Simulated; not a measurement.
# Cu2O4H4, PBE +U: a self-consistent calculation at fixed positions

Program: an electronic-structure code (development build), plane waves with its own PAW datasets. The cell matches entry 9007849 of the Crystallography Open Database, at 0.995 times its volume per atom.

## Input

Lengths are in Å, energies in eV and positions fractional. Keys for the starting density, mixing and convergence are left out.

```yaml
crystal:
  lattice:
    - [2.942047, 0.0, 0.0]
    - [1.471023, -5.287418, 0.0]
    - [0.0, 0.0, -5.247387]
  atoms:
    - { symbol: Cu, position: [0.182, 0.636, 0.75] }
    - { symbol: Cu, position: [0.818, 0.364, 0.25] }
    - { symbol: O, position: [0.5583, 0.8834, 0.7466] }
    - { symbol: O, position: [0.4417, 0.1166, 0.2466] }
    - { symbol: O, position: [0.7994, 0.4012, 0.8033] }
    - { symbol: O, position: [0.2006, 0.5988, 0.3033] }
    - { symbol: H, position: [0.5058, 0.9884, 0.5882] }
    - { symbol: H, position: [0.4942, 0.0116, 0.0882] }
    - { symbol: H, position: [0.9001, 0.1998, 0.8086] }
    - { symbol: H, position: [0.0999, 0.8002, 0.3086] }
kpoints:
  mp_grid: { grid: [6, 4, 4], shift: [0.0, 0.5, 0.0] }
magnetization:
  spin_polarized: true
scf:
  occupations: { method: fermi_dirac }
hamiltonian:
  pseudopotentials: { kind: paw }
  xc: pbe
  hubbard:
    projectors: all-electron-ortho-atomic
    sites:
      - { species: Cu, l: d, u_eff: 1.59 }
      - { species: O, l: p, u_eff: 3.42 }
    v: [{ species: [Cu, O], l: [d, p], v: 1.27, r_cut: 2.334 }]
basis:
  ecutwfc: 420
```

## Result

- Free energy: -15575.8741 eV per cell, -1557.5874 eV per atom (its zero depends on the PAW datasets)
- Energy extrapolated to zero smearing: -15575.8739 eV per cell
- Valence electrons: 66
- k-points at the start of the run: 36
- Spin: collinear
- Total spin moment of the cell: about 2.0 μB

Electrons near each atom are the smooth valence density's integral over a sphere (radii in Å: Cu 1.40, O 0.95, H 0.66). The spheres may overlap, only waves up to 11 Å⁻¹ are summed, and the values aren't ionic charges. The spin moments are the program's own, from other spheres that don't overlap.

| Atom | Electrons | Spin moment, μB |
|---|---|---|
| Cu 1 | 18.91 | 0.69 |
| Cu 2 | 18.91 | 0.69 |
| O 3 | 5.87 | 0.07 |
| O 4 | 5.87 | 0.07 |
| O 5 | 5.80 | 0.07 |
| O 6 | 5.80 | 0.07 |
| H 7 | 0.97 | 0.00 |
| H 8 | 0.97 | 0.00 |
| H 9 | 0.82 | 0.01 |
| H 10 | 0.82 | 0.01 |

Long-wave Fourier components of the smooth valence density, as its integral over the cell times exp(-iG·r), in electrons:

| h k l | d, Å | Re | Im |
|---|---|---|---|
| 0 1 0 | 5.287 | -21.3 | 0.00 |
| 0 1 1 | 3.724 | -23.8 | -2.59 |
| 0 1 -1 | 3.724 | 23.8 | -2.59 |
| 1 0 0 | 2.834 | 5.98 | 0.00 |
| 1 1 0 | 2.834 | 5.98 | 0.00 |
| 0 2 0 | 2.644 | -0.04 | 0.00 |
| 0 0 2 | 2.624 | -41.8 | 4.49 |
| 1 0 1 | 2.494 | 13.7 | 2.50 |
| 1 0 -1 | 2.494 | -13.7 | 2.50 |
| 1 1 1 | 2.494 | -13.7 | -2.50 |
| 1 1 -1 | 2.494 | 13.7 | -2.50 |
| 0 2 1 | 2.361 | 11.5 | 1.90 |
| 0 2 -1 | 2.361 | -11.5 | 1.90 |
| 0 1 2 | 2.350 | 15.9 | -4.43 |

This state isn't known to be the ground state.
